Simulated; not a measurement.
# In2Ho4, PBE: a self-consistent calculation at fixed positions

Program: an electronic-structure code (development build), plane waves with its own PAW datasets. The cell is strained, with displaced atoms. It was generated, and needn't be a real material.

## Input

Lengths are in Å, energies in eV and positions fractional. Keys for the starting density, mixing and convergence are left out.

```yaml
crystal:
  lattice:
    - [2.776571, 4.685481, 0.154711]
    - [-2.64642, 4.610338, 0.043094]
    - [0.139585, 0.142818, 6.807887]
  atoms:
    - { symbol: In, position: [0.331467, 0.314892, 0.253147] }
    - { symbol: In, position: [0.669454, 0.666507, 0.742969] }
    - { symbol: Ho, position: [0.990895, 0.008752, 0.004801] }
    - { symbol: Ho, position: [0.993796, 0.005721, 0.503121] }
    - { symbol: Ho, position: [0.338163, 0.346763, 0.744785] }
    - { symbol: Ho, position: [0.663953, 0.674742, 0.252799] }
kpoints:
  mp_grid: { grid: [4, 4, 3], shift: [0.5, 0.5, 0.0] }
magnetization:
  spin_polarized: false
scf:
  occupations: { method: fermi_dirac }
  lower_state_search: "off"
hamiltonian:
  pseudopotentials: { kind: paw }
  xc: pbe
basis:
  ecutwfc: 420
```

## Result

- Free energy: -56466.2147 eV per cell, -9411.0358 eV per atom (its zero depends on the PAW datasets)
- Energy extrapolated to zero smearing: -56464.8682 eV per cell
- Valence electrons: 110
- k-points at the start of the run: 24
- Spin: not polarised

Electrons near each atom are the smooth valence density's integral over a sphere (radii in Å: In 1.40, Ho 1.40). The spheres may overlap, only waves up to 11 Å⁻¹ are summed, and the values aren't ionic charges.

| Atom | Electrons |
|---|---|
| In 1 | 11.57 |
| In 2 | 11.56 |
| Ho 3 | 18.93 |
| Ho 4 | 18.94 |
| Ho 5 | 18.97 |
| Ho 6 | 18.97 |

Long-wave Fourier components of the smooth valence density, as its integral over the cell times exp(-iG·r), in electrons:

| h k l | d, Å | Re | Im |
|---|---|---|---|
| 0 0 1 | 6.799 | -1.70 | -0.22 |
| 1 0 0 | 4.735 | 6.35 | 1.80 |
| 1 1 0 | 4.644 | 6.83 | 0.63 |
| 0 1 0 | 4.627 | 7.36 | -0.90 |
| 1 0 1 | 3.992 | 11.5 | -0.01 |
| 1 1 1 | 3.911 | -11.9 | 2.74 |
| 0 1 -1 | 3.850 | -9.73 | 2.64 |
| 0 1 1 | 3.801 | 11.0 | -3.23 |
| 1 0 -1 | 3.787 | -10.0 | 0.57 |
| 1 1 -1 | 3.763 | 13.1 | -2.77 |
| 0 0 2 | 3.400 | -16.8 | -2.31 |
| 1 0 2 | 2.838 | 46.3 | 0.23 |
| 1 1 2 | 2.799 | 46.0 | -1.43 |
| 0 1 -2 | 2.758 | 45.2 | -0.88 |

This state isn't known to be the ground state.
